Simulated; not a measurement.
# Hg2AgHf, r2SCAN: a self-consistent calculation at fixed positions

Program: an electronic-structure code (development build), plane waves with its own PAW datasets. The cell is a known structure type with other elements put in, then strained and with its atoms displaced. It was generated, and needn't be a real material.

## Input

Lengths are in Å, energies in eV and positions fractional. Keys for the starting density, mixing and convergence are left out.

```yaml
crystal:
  lattice:
    - [0.005849, 3.623212, 3.586252]
    - [3.5773, 0.013995, 3.578105]
    - [3.593386, 3.631152, -0.002091]
  atoms:
    - { symbol: Hg, position: [0.993626, 0.080926, 0.950951] }
    - { symbol: Hg, position: [0.764528, 0.715991, 0.756073] }
    - { symbol: Ag, position: [0.477248, 0.510014, 0.503906] }
    - { symbol: Hf, position: [0.277627, 0.287847, 0.245474] }
kpoints:
  mp_grid: { grid: [4, 4, 4], shift: [0.5, 0.5, 0.5] }
magnetization:
  spin_polarized: false
scf:
  occupations: { method: fermi_dirac }
  lower_state_search: "off"
hamiltonian:
  pseudopotentials: { kind: paw }
  xc: r2scan
basis:
  ecutwfc: 500
```

## Result

- Free energy: -50991.2210 eV per cell, -12747.8052 eV per atom (its zero depends on the PAW datasets)
- Energy extrapolated to zero smearing: -50991.1819 eV per cell
- Valence electrons: 85
- k-points at the start of the run: 32
- Spin: not polarised

Electrons near each atom are the smooth valence density's integral over a sphere (radii in Å: Hg 1.40, Ag 1.40, Hf 1.40). The spheres may overlap, only waves up to 11 Å⁻¹ are summed, and the values aren't ionic charges.

| Atom | Electrons |
|---|---|
| Hg 1 | 18.69 |
| Hg 2 | 18.59 |
| Ag 3 | 18.04 |
| Hf 4 | 23.63 |

Long-wave Fourier components of the smooth valence density, as its integral over the cell times exp(-iG·r), in electrons:

| h k l | d, Å | Re | Im |
|---|---|---|---|
| 0 0 1 | 4.161 | 0.69 | 0.02 |
| 1 1 1 | 4.158 | 9.08 | 0.25 |
| 1 0 0 | 4.149 | -1.76 | -6.32 |
| 0 1 0 | 4.137 | -9.73 | -11.3 |
| 1 0 1 | 3.620 | -5.62 | 11.2 |
| 1 1 0 | 3.583 | -4.80 | 0.67 |
| 0 1 1 | 3.582 | -4.65 | -2.54 |
| 1 1 2 | 2.554 | 46.6 | -2.90 |
| 2 1 1 | 2.549 | 45.1 | -7.25 |
| 0 1 -1 | 2.545 | 43.4 | -9.54 |
| 1 -1 0 | 2.539 | 45.3 | 5.57 |
| 1 0 -1 | 2.537 | 46.6 | -4.60 |
| 1 2 1 | 2.530 | 41.8 | -12.4 |
| 2 1 2 | 2.183 | -6.91 | -2.65 |

This state isn't known to be the ground state.
